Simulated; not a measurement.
# Sn2S2Ni3, r2SCAN: a self-consistent calculation at fixed positions

Program: an electronic-structure code (development build), plane waves with its own PAW datasets. The cell is strained, with displaced atoms. It was generated, and needn't be a real material.

## Input

Lengths are in Å, energies in eV and positions fractional. Keys for the starting density, mixing and convergence are left out.

```yaml
crystal:
  lattice:
    - [2.732999, 1.532842, 4.282372]
    - [-2.735232, 1.528438, 4.285338]
    - [-0.00493, -3.197561, 4.332724]
  atoms:
    - { symbol: Sn, position: [0.49764, 0.489767, 0.515394] }
    - { symbol: S, position: [0.218653, 0.217455, 0.221361] }
    - { symbol: S, position: [0.780808, 0.795058, 0.766798] }
    - { symbol: Ni, position: [0.502552, 0.51569, 0.996106] }
    - { symbol: Ni, position: [0.023503, 0.505946, 0.495742] }
    - { symbol: Ni, position: [0.497961, 0.001013, 0.513629] }
    - { symbol: Sn, position: [0.009287, 0.991754, 0.004776] }
kpoints:
  mp_grid: { grid: [4, 4, 4], shift: [0.0, 0.5, 0.0] }
magnetization:
  spin_polarized: true
scf:
  occupations: { method: fermi_dirac, width: 0.1129 }
hamiltonian:
  pseudopotentials: { kind: paw }
  xc: r2scan
basis:
  ecutwfc: 500
```

## Result

- Free energy: -31427.3769 eV per cell, -4489.6253 eV per atom (its zero depends on the PAW datasets)
- Energy extrapolated to zero smearing: -31427.3207 eV per cell
- Valence electrons: 94
- k-points at the start of the run: 32
- Spin: collinear, with every site's spin moment under 0.01 μB

Electrons near each atom are the smooth valence density's integral over a sphere (radii in Å: Sn 1.40, S 1.32, Ni 1.38). The spheres may overlap, only waves up to 11 Å⁻¹ are summed, and the values aren't ionic charges.

| Atom | Electrons |
|---|---|
| Sn 1 | 12.26 |
| S 2 | 5.56 |
| S 3 | 5.75 |
| Ni 4 | 18.12 |
| Ni 5 | 18.13 |
| Ni 6 | 18.21 |
| Sn 7 | 12.24 |

Long-wave Fourier components of the smooth valence density, as the integral over the cell of the density times exp(-iG·r), in electrons:

| h k l | d, Å | Re | Im |
|---|---|---|---|
| 0 0 1 | 4.469 | -14.4 | 2.05 |
| 1 0 0 | 4.430 | -14.3 | -3.04 |
| 0 1 0 | 4.427 | -13.6 | 1.83 |
| 1 1 1 | 4.299 | 42.0 | -5.30 |
| 0 1 1 | 3.839 | -2.18 | 2.25 |
| 1 0 1 | 3.832 | -2.41 | -1.31 |
| 1 1 0 | 3.775 | -1.99 | 1.88 |
| 1 -1 0 | 2.734 | 6.20 | 1.28 |
| 1 0 -1 | 2.732 | 6.32 | 4.57 |
| 0 1 -1 | 2.729 | 6.16 | 1.20 |
| 1 1 2 | 2.690 | 5.13 | 1.82 |
| 1 2 1 | 2.653 | 4.87 | 4.18 |
| 2 1 1 | 2.651 | 4.05 | -2.36 |
| 1 -1 -1 | 2.334 | 35.7 | -0.52 |

This state isn't known to be the ground state.
